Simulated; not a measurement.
# Ca2VO3, revPBE0: a self-consistent calculation at fixed positions

Program: an electronic-structure code (development build), plane waves with its own PAW datasets. The cell is a known structure type with other elements put in, at an estimated volume. It was generated, and needn't be a real material.

## Input

Lengths are in Å, energies in eV and positions fractional. Keys for the starting density, mixing and convergence are left out.

```yaml
crystal:
  lattice:
    - [0.0, 0.0, 3.27971782]
    - [0.0, -3.8030235, 0.0]
    - [6.15840238, 1.90151175, -1.63985891]
  atoms:
    - { symbol: Ca, position: [0.65, 0.15, 0.3] }
    - { symbol: Ca, position: [0.35, 0.85, 0.7] }
    - { symbol: V, position: [0.0, 0.5, 0.0], spin: 2.0 }
    - { symbol: O, position: [0.84, 0.34, 0.68] }
    - { symbol: O, position: [0.16, 0.66, 0.32] }
    - { symbol: O, position: [0.0, 0.0, 0.0] }
kpoints:
  mp_grid: { grid: [6, 5, 3], shift: [0, 0, 0] }
magnetization:
  spin_polarized: true
scf:
  occupations: { method: fermi_dirac, width: 0.0241 }
hamiltonian:
  pseudopotentials: { kind: paw }
  xc: revpbe0
basis:
  ecutwfc: 420
```

## Result

- Free energy: -8267.0440 eV per cell, -1377.8407 eV per atom (its zero depends on the PAW datasets)
- Energy extrapolated to zero smearing: -8267.0440 eV per cell
- Valence electrons: 51
- k-points at the start of the run: 46
- Spin: collinear
- Total spin moment of the cell: about 2.0 μB

Electrons near each atom are the smooth valence density's integral over a sphere (radii in Å: Ca 1.40, V 1.40, O 0.95). The spheres may overlap, only waves up to 11 Å⁻¹ are summed, and the values aren't ionic charges. The spin moments are the program's own, from other spheres that don't overlap.

| Atom | Electrons | Spin moment, μB |
|---|---|---|
| Ca 1 | 8.56 | 0.01 |
| Ca 2 | 8.56 | 0.01 |
| V 3 | 12.98 | 1.38 |
| O 4 | 5.74 | 0.02 |
| O 5 | 5.74 | 0.02 |
| O 6 | 5.85 | 0.02 |

Long-wave Fourier components of the smooth valence density, as its integral over the cell times exp(-iG·r), in electrons:

| h k l | d, Å | Re | Im |
|---|---|---|---|
| 0 0 1 | 6.158 | 7.09 | 0.00 |
| 0 1 0 | 3.634 | -2.19 | 0.00 |
| 0 1 -1 | 3.634 | -2.19 | 0.00 |
| 1 0 0 | 3.169 | 11.3 | 0.00 |
| 1 0 -1 | 3.169 | 11.3 | 0.00 |
| 0 0 2 | 3.079 | -2.13 | 0.00 |
| 0 1 1 | 2.790 | -4.95 | 0.00 |
| 0 1 -2 | 2.790 | -4.95 | 0.00 |
| 1 0 1 | 2.562 | 12.6 | 0.00 |
| 1 0 -2 | 2.562 | 12.6 | 0.00 |
| 1 1 -1 | 2.484 | -20.5 | 0.00 |
| 1 -1 0 | 2.484 | -20.5 | 0.00 |
| 1 1 0 | 2.303 | 2.86 | 0.00 |
| 1 1 -2 | 2.303 | 2.86 | 0.00 |

This state isn't known to be the ground state. A hybrid can settle in a wrong state on a partly filled d or f shell, so these values are doubtful.
